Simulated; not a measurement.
# Y2Hg2, r2SCAN +U: a self-consistent calculation at fixed positions

Program: an electronic-structure code (development build), plane waves with its own PAW datasets. The cell is strained, with displaced atoms. It was generated, and needn't be a real material.

## Input

Lengths are in Å, energies in eV and positions fractional. Keys for the starting density, mixing and convergence are left out.

```yaml
crystal:
  lattice:
    - [7.651685, -0.088446, -0.173403]
    - [-0.044223, 3.632766, -0.021463]
    - [-0.086701, -0.021463, 3.641482]
  atoms:
    - { symbol: "Y", position: [0.273112, 0.46134, 0.590602] }
    - { symbol: "Y", position: [0.742189, 0.500745, 0.492617] }
    - { symbol: Hg, position: [0.997697, 0.976165, 0.965571] }
    - { symbol: Hg, position: [0.559354, 0.9427, 0.048809] }
kpoints:
  mp_grid: { grid: [3, 5, 5], shift: [0.0, 0.5, 0.5] }
magnetization:
  spin_polarized: false
scf:
  occupations: { method: fermi_dirac }
  lower_state_search: "off"
hamiltonian:
  pseudopotentials: { kind: paw }
  xc: r2scan
  hubbard:
    projectors: all-electron-ortho-atomic
    sites: [{ species: Hg, l: d, u_eff: 6.32 }]
basis:
  ecutwfc: 500
```

## Result

- Free energy: -35375.9152 eV per cell, -8843.9788 eV per atom (its zero depends on the PAW datasets)
- Energy extrapolated to zero smearing: -35375.8586 eV per cell
- Valence electrons: 62
- k-points at the start of the run: 38
- Spin: not polarised

Electrons near each atom are the smooth valence density's integral over a sphere (radii in Å: Y 1.40, Hg 1.40). The spheres may overlap, only waves up to 11 Å⁻¹ are summed, and the values aren't ionic charges.

| Atom | Electrons |
|---|---|
| Y 1 | 8.74 |
| Y 2 | 8.93 |
| Hg 3 | 18.72 |
| Hg 4 | 18.88 |

Eigenvalues of the Hubbard occupation matrices (for one spin):

- Hg 3 5d: 0.99 0.99 0.99 0.99 1.00
- Hg 4 5d: 0.98 0.98 0.99 0.99 0.99

Long-wave Fourier components of the smooth valence density, as its integral over the cell times exp(-iG·r), in electrons:

| h k l | d, Å | Re | Im |
|---|---|---|---|
| 1 0 0 | 7.644 | -0.57 | 7.12 |
| 2 0 0 | 3.822 | 12.9 | -8.46 |
| 0 0 1 | 3.638 | 16.3 | 1.84 |
| 0 1 0 | 3.632 | 15.3 | 5.78 |
| 1 0 -1 | 3.346 | -2.62 | -2.45 |
| 1 -1 0 | 3.312 | 5.87 | 6.78 |
| 1 1 0 | 3.250 | -0.46 | 2.27 |
| 1 0 1 | 3.227 | 6.82 | 10.0 |
| 2 0 -1 | 2.699 | 30.3 | -5.48 |
| 2 -1 0 | 2.665 | 24.4 | -13.2 |
| 2 1 0 | 2.602 | 29.5 | -1.97 |
| 0 1 -1 | 2.587 | 26.6 | 8.92 |
| 2 0 1 | 2.576 | 22.8 | -9.36 |
| 0 1 1 | 2.554 | 28.9 | 3.21 |

This state isn't known to be the ground state.
